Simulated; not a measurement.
# CuSn3, PBE: a self-consistent calculation at fixed positions

Program: an electronic-structure code (development build), plane waves with its own PAW datasets. The cell is a known structure type with other elements put in, then strained and with its atoms displaced. It was generated, and needn't be a real material.

## Input

Lengths are in Å, energies in eV and positions fractional. Keys for the starting density, mixing and convergence are left out.

```yaml
crystal:
  lattice:
    - [4.98192, 0.02455, -0.014659]
    - [0.02455, 5.056111, -0.020344]
    - [-0.012797, -0.01776, 4.399892]
  atoms:
    - { symbol: Cu, position: [0.974244, 0.99736, 0.002968] }
    - { symbol: Sn, position: [0.503453, 0.515768, 0.958493] }
    - { symbol: Sn, position: [0.051326, 0.559316, 0.507245] }
    - { symbol: Sn, position: [0.492978, 0.997859, 0.490123] }
kpoints:
  mp_grid: { grid: [4, 4, 4], shift: [0.5, 0.0, 0.5] }
magnetization:
  spin_polarized: false
scf:
  occupations: { method: fermi_dirac }
  lower_state_search: "off"
hamiltonian:
  pseudopotentials: { kind: paw }
  xc: pbe
basis:
  ecutwfc: 420
```

## Result

- Free energy: -24696.5098 eV per cell, -6174.1275 eV per atom (its zero depends on the PAW datasets)
- Energy extrapolated to zero smearing: -24696.4753 eV per cell
- Valence electrons: 61
- k-points at the start of the run: 32
- Spin: not polarised

Electrons near each atom are the smooth valence density's integral over a sphere (radii in Å: Cu 1.40, Sn 1.40). The spheres may overlap, only waves up to 11 Å⁻¹ are summed, and the values aren't ionic charges.

| Atom | Electrons |
|---|---|
| Cu 1 | 18.04 |
| Sn 2 | 12.09 |
| Sn 3 | 12.10 |
| Sn 4 | 12.07 |

Long-wave Fourier components of the smooth valence density, as its integral over the cell times exp(-iG·r), in electrons:

| h k l | d, Å | Re | Im |
|---|---|---|---|
| 0 1 0 | 5.056 | 6.74 | 5.61 |
| 1 0 0 | 4.982 | 5.18 | -1.02 |
| 0 0 1 | 4.400 | 5.78 | 2.21 |
| 1 1 0 | 3.566 | 8.18 | 7.08 |
| 1 -1 0 | 3.531 | 6.15 | 2.22 |
| 0 1 -1 | 3.332 | 6.48 | 1.26 |
| 1 0 -1 | 3.307 | 6.81 | 7.42 |
| 0 1 1 | 3.306 | 5.77 | -5.65 |
| 1 0 1 | 3.288 | 7.03 | 4.16 |
| 1 1 -1 | 2.784 | 34.4 | -4.66 |
| 1 1 1 | 2.757 | 34.2 | -0.88 |
| 1 -1 1 | 2.756 | 35.9 | 4.97 |
| 1 -1 -1 | 2.752 | 36.1 | 1.38 |
| 0 2 0 | 2.528 | 32.0 | -5.37 |

This state isn't known to be the ground state.
